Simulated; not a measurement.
# GeSrP2O8, a composed functional: a self-consistent calculation at fixed positions

Program: an electronic-structure code (development build), plane waves with its own PAW datasets. The cell is strained, with displaced atoms. It was generated, and needn't be a real material.

## Input

Lengths are in Å, energies in eV and positions fractional. Keys for the starting density, mixing and convergence are left out.

```yaml
crystal:
  lattice:
    - [4.077899, 2.58329, 0.012066]
    - [4.050625, -2.540976, -0.000625]
    - [0.527862, -0.015556, -7.445003]
  atoms:
    - { symbol: Ge, position: [0.998718, 0.991469, 0.016281] }
    - { symbol: Sr, position: [0.987861, 0.005435, 0.48694] }
    - { symbol: P, position: [0.374401, 0.369611, 0.783127] }
    - { symbol: P, position: [0.600326, 0.623023, 0.22492] }
    - { symbol: O, position: [0.234236, 0.203843, 0.967192] }
    - { symbol: O, position: [0.75678, 0.773119, 0.048829] }
    - { symbol: O, position: [0.316032, 0.309288, 0.583044] }
    - { symbol: O, position: [0.677859, 0.702823, 0.396978] }
    - { symbol: O, position: [0.745294, 0.231946, 0.80328] }
    - { symbol: O, position: [0.776551, 0.264383, 0.181009] }
    - { symbol: O, position: [0.26625, 0.758796, 0.186703] }
    - { symbol: O, position: [0.267304, 0.70968, 0.804303] }
kpoints:
  mp_grid: { grid: [4, 4, 3], shift: [0.5, 0.5, 0.5] }
magnetization:
  spin_polarized: false
scf:
  occupations: { method: fermi_dirac }
  lower_state_search: "off"
hamiltonian:
  pseudopotentials: { kind: paw }
  xc: { exchange: r2scan, correlation: pbe }
basis:
  ecutwfc: 500
```

## Result

- Free energy: -13931.4762 eV per cell, -1160.9564 eV per atom (its zero depends on the PAW datasets)
- Energy extrapolated to zero smearing: -13931.4762 eV per cell
- Valence electrons: 82
- k-points at the start of the run: 24
- Spin: not polarised

Electrons near each atom are the smooth valence density's integral over a sphere (radii in Å: Ge 1.40, Sr 1.40, P 1.39, O 0.95). The spheres may overlap, only waves up to 11 Å⁻¹ are summed, and the values aren't ionic charges.

| Atom | Electrons |
|---|---|
| Ge 1 | 14.32 |
| Sr 2 | 7.93 |
| P 3 | 8.22 |
| P 4 | 9.18 |
| O 5 | 5.78 |
| O 6 | 5.81 |
| O 7 | 5.82 |
| O 8 | 5.97 |
| O 9 | 5.86 |
| O 10 | 6.00 |
| O 11 | 6.08 |
| O 12 | 5.98 |

Long-wave Fourier components of the smooth valence density, as its integral over the cell times exp(-iG·r), in electrons:

| h k l | d, Å | Re | Im |
|---|---|---|---|
| 0 0 1 | 7.446 | 15.9 | -2.74 |
| 1 0 0 | 4.353 | 9.34 | 0.26 |
| 0 1 0 | 4.311 | 11.6 | 0.46 |
| 1 1 0 | 4.054 | 20.0 | -0.56 |
| 1 0 1 | 3.813 | 18.7 | -1.94 |
| 0 1 1 | 3.799 | 19.9 | -1.18 |
| 0 0 2 | 3.723 | 9.85 | -2.52 |
| 1 0 -1 | 3.705 | -2.02 | 1.91 |
| 1 1 1 | 3.669 | -1.83 | -1.65 |
| 0 1 -1 | 3.666 | -2.31 | 2.68 |
| 1 1 -1 | 3.461 | 18.3 | -0.74 |
| 1 0 2 | 2.877 | 12.3 | -2.76 |
| 0 1 2 | 2.877 | 13.1 | -2.25 |
| 1 1 2 | 2.842 | -5.33 | -0.77 |

This state isn't known to be the ground state.
